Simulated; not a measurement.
# TiRb2Cl6, a composed functional +U: a self-consistent calculation at fixed positions

Program: an electronic-structure code (development build), plane waves with its own PAW datasets. The cell is a slab in vacuum. It was generated, and needn't be a real material.

## Input

Lengths are in Å, energies in eV and positions fractional. Keys for the starting density, mixing and convergence are left out.

```yaml
crystal:
  lattice:
    - [7.260556, 0.0, 0.0]
    - [-3.498847, 6.341947, 0.0]
    - [0.0, 0.0, 19.93888219]
  atoms:
    - { symbol: Ti, position: [0.812085, 0.142105, 0.4992761] }
    - { symbol: Rb, position: [0.491182, 0.505618, 0.56327152] }
    - { symbol: Rb, position: [0.153595, 0.804324, 0.43121459] }
    - { symbol: Cl, position: [0.947565, 0.998199, 0.57369727] }
    - { symbol: Cl, position: [0.104506, 0.314896, 0.42974612] }
    - { symbol: Cl, position: [0.648674, 0.284547, 0.43780508] }
    - { symbol: Cl, position: [0.510954, 0.014189, 0.56709386] }
    - { symbol: Cl, position: [0.951549, 0.447876, 0.57001531] }
    - { symbol: Cl, position: [0.658285, 0.858631, 0.42630274] }
kpoints:
  mp_grid: { grid: [3, 3, 1], shift: [0.5, 0.5, 0.0] }
magnetization:
  spin_polarized: true
scf:
  occupations: { method: fermi_dirac }
hamiltonian:
  pseudopotentials: { kind: paw }
  xc:
    exchange: { pbe: { weight: 1.0, kappa: 0.676, mu: 0.1358 } }
    correlation: pbe
  hubbard:
    projectors: all-electron-ortho-atomic
    sites: [{ species: Ti, l: d, u: 4.42, j: 0.83 }]
efield:
  axis: 3
  dipole_correction: true
basis:
  ecutwfc: 420
```

## Result

- Free energy: -15280.5056 eV per cell, -1697.8340 eV per atom (its zero depends on the PAW datasets)
- Energy extrapolated to zero smearing: -15280.5056 eV per cell
- Valence electrons: 72
- k-points at the start of the run: 5
- Spin: collinear, with every site's spin moment under 0.01 μB

Electrons near each atom are the smooth valence density's integral over a sphere (radii in Å: Ti 1.40, Rb 1.40, Cl 1.28). The spheres may overlap, only waves up to 11 Å⁻¹ are summed, and the values aren't ionic charges.

| Atom | Electrons |
|---|---|
| Ti 1 | 11.11 |
| Rb 2 | 7.42 |
| Rb 3 | 7.42 |
| Cl 4 | 6.23 |
| Cl 5 | 6.23 |
| Cl 6 | 6.26 |
| Cl 7 | 6.23 |
| Cl 8 | 6.21 |
| Cl 9 | 6.23 |

Eigenvalues of the Hubbard occupation matrices (spin up; spin down):

- Ti 1 3d: 0.15 0.15 0.16 0.35 0.36; 0.15 0.15 0.16 0.35 0.36

Long-wave Fourier components of the smooth valence density, as its integral over the cell times exp(-iG·r), in electrons:

| h k l | d, Å | Re | Im |
|---|---|---|---|
| 0 0 1 | 19.939 | -65.4 | -0.12 |
| 0 0 2 | 9.969 | 47.8 | 0.19 |
| 0 0 3 | 6.646 | -24.6 | -0.18 |
| 1 0 0 | 6.357 | 4.21 | 13.8 |
| 0 1 0 | 6.342 | 8.16 | -10.3 |
| 1 -1 0 | 6.245 | -9.08 | 12.8 |
| 1 0 1 | 6.057 | -5.33 | -14.2 |
| 1 0 -1 | 6.057 | -2.39 | -12.1 |
| 0 1 1 | 6.044 | -6.59 | 8.89 |
| 0 1 -1 | 6.044 | -8.76 | 11.2 |
| 1 -1 1 | 5.959 | 8.56 | -10.2 |
| 1 -1 -1 | 5.959 | 8.72 | -14.0 |
| 1 0 2 | 5.360 | 5.49 | 13.4 |
| 1 0 -2 | 5.360 | 0.47 | 9.55 |

This state isn't known to be the ground state.
